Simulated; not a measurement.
# Ag12Er12Ge12, PBEsol: a self-consistent calculation at fixed positions

Program: an electronic-structure code (development build), plane waves with its own PAW datasets. The cell is a slab in vacuum. It was generated, and needn't be a real material.

## Input

Lengths are in Å, energies in eV and positions fractional. Keys for the starting density, mixing and convergence are left out.

```yaml
crystal:
  lattice:
    - [4.254376, 0.0, 0.0]
    - [-0.076758, 7.026504, 0.0]
    - [0.0, 0.0, 39.97929823]
  atoms:
    - { symbol: Ag, position: [0.002372, 0.053609, 0.21261004] }
    - { symbol: Ag, position: [0.036156, 0.551008, 0.36608401] }
    - { symbol: Ag, position: [0.079494, 0.036949, 0.51836863] }
    - { symbol: Ag, position: [0.110541, 0.535457, 0.67156479] }
    - { symbol: Ag, position: [0.52017, 0.554078, 0.26213331] }
    - { symbol: Ag, position: [0.558624, 0.049468, 0.41736615] }
    - { symbol: Ag, position: [0.59702, 0.535021, 0.57014474] }
    - { symbol: Ag, position: [0.614632, 0.033715, 0.72298236] }
    - { symbol: Ag, position: [0.510805, 0.05428, 0.31488348] }
    - { symbol: Ag, position: [0.548115, 0.549298, 0.46900769] }
    - { symbol: Ag, position: [0.608661, 0.032991, 0.62020018] }
    - { symbol: Ag, position: [0.638238, 0.528002, 0.77501718] }
    - { symbol: Er, position: [0.017907, 0.864577, 0.2783268] }
    - { symbol: Er, position: [0.077499, 0.35017, 0.43113751] }
    - { symbol: Er, position: [0.098741, 0.836777, 0.58419217] }
    - { symbol: Er, position: [0.124621, 0.329096, 0.73686312] }
    - { symbol: Er, position: [0.010628, 0.47211, 0.2165627] }
    - { symbol: Er, position: [0.032548, 0.96819, 0.36612308] }
    - { symbol: Er, position: [0.086687, 0.458056, 0.5205277] }
    - { symbol: Er, position: [0.122981, 0.948954, 0.67359017] }
    - { symbol: Er, position: [0.023525, 0.33666, 0.30446662] }
    - { symbol: Er, position: [0.043518, 0.841404, 0.45795969] }
    - { symbol: Er, position: [0.085993, 0.343946, 0.60965484] }
    - { symbol: Er, position: [0.133834, 0.818384, 0.76263137] }
    - { symbol: Ge, position: [0.55039, 0.675888, 0.329332] }
    - { symbol: Ge, position: [0.571121, 0.165202, 0.48391807] }
    - { symbol: Ge, position: [0.607755, 0.661496, 0.63405576] }
    - { symbol: Ge, position: [0.648588, 0.164389, 0.78738997] }
    - { symbol: Ge, position: [0.504316, 0.807466, 0.21446613] }
    - { symbol: Ge, position: [0.541046, 0.305366, 0.36710147] }
    - { symbol: Ge, position: [0.590644, 0.807588, 0.51934963] }
    - { symbol: Ge, position: [0.608066, 0.2977, 0.67028428] }
    - { symbol: Ge, position: [0.513334, 0.179032, 0.25051494] }
    - { symbol: Ge, position: [0.549584, 0.672991, 0.40499423] }
    - { symbol: Ge, position: [0.597861, 0.160946, 0.55470566] }
    - { symbol: Ge, position: [0.63093, 0.650398, 0.7062567] }
kpoints:
  mp_grid: { grid: [4, 3, 1], shift: [0.5, 0.0, 0.0] }
magnetization:
  spin_polarized: false
scf:
  occupations: { method: gaussian, width: 0.0224 }
  lower_state_search: "off"
hamiltonian:
  pseudopotentials: { kind: paw }
  xc: pbesol
efield:
  axis: 3
  dipole_correction: true
  amplitude: 0.087
basis:
  ecutwfc: 420
```

## Result

- Free energy: -284985.1110 eV per cell, -7916.2531 eV per atom (its zero depends on the PAW datasets)
- Energy extrapolated to zero smearing: -284985.0363 eV per cell
- Valence electrons: 660
- k-points at the start of the run: 6
- Spin: not polarised

Electrons near each atom are the smooth valence density's integral over a sphere (radii in Å: Ag 1.40, Er 1.40, Ge 1.40). The spheres may overlap, only waves up to 11 Å⁻¹ are summed, and the values aren't ionic charges.

| Atom | Electrons |
|---|---|
| Ag 1 | 18.08 |
| Ag 2 | 18.27 |
| Ag 3 | 18.38 |
| Ag 4 | 18.34 |
| Ag 5 | 18.28 |
| Ag 6 | 18.25 |
| Ag 7 | 18.27 |
| Ag 8 | 18.22 |
| Ag 9 | 18.30 |
| Ag 10 | 18.28 |
| Ag 11 | 18.26 |
| Ag 12 | 18.12 |
| Er 13 | 20.05 |
| Er 14 | 20.05 |
| Er 15 | 20.05 |
| Er 16 | 20.02 |
| Er 17 | 20.03 |
| Er 18 | 20.06 |
| Er 19 | 20.06 |
| Er 20 | 20.05 |
| Er 21 | 20.05 |
| Er 22 | 20.08 |
| Er 23 | 20.08 |
| Er 24 | 19.97 |
| Ge 25 | 12.88 |
| Ge 26 | 12.93 |
| Ge 27 | 12.94 |
| Ge 28 | 12.72 |
| Ge 29 | 12.81 |
| Ge 30 | 12.91 |
| Ge 31 | 12.95 |
| Ge 32 | 12.90 |
| Ge 33 | 12.91 |
| Ge 34 | 12.90 |
| Ge 35 | 12.91 |
| Ge 36 | 12.90 |

Long-wave Fourier components of the smooth valence density, as its integral over the cell times exp(-iG·r), in electrons:

| h k l | d, Å | Re | Im |
|---|---|---|---|
| 0 0 1 | 39.979 | -323 | -11.9 |
| 0 0 2 | 19.990 | -110 | -9.18 |
| 0 0 3 | 13.326 | 55.8 | 9.41 |
| 0 0 4 | 9.995 | 86.6 | 11.3 |
| 0 0 5 | 7.996 | 11.3 | -0.04 |
| 0 1 0 | 7.027 | -0.17 | -0.40 |
| 0 1 1 | 6.920 | 0.28 | -8.23 |
| 0 1 -1 | 6.920 | -0.46 | 5.36 |
| 0 0 6 | 6.663 | -47.7 | -9.42 |
| 0 1 2 | 6.629 | 4.88 | 3.31 |
| 0 1 -2 | 6.629 | -3.98 | 1.21 |
| 0 1 3 | 6.215 | -0.44 | 1.74 |
| 0 1 -3 | 6.215 | 2.35 | -2.33 |
| 0 1 4 | 5.748 | -5.78 | -0.02 |

This state isn't known to be the ground state.
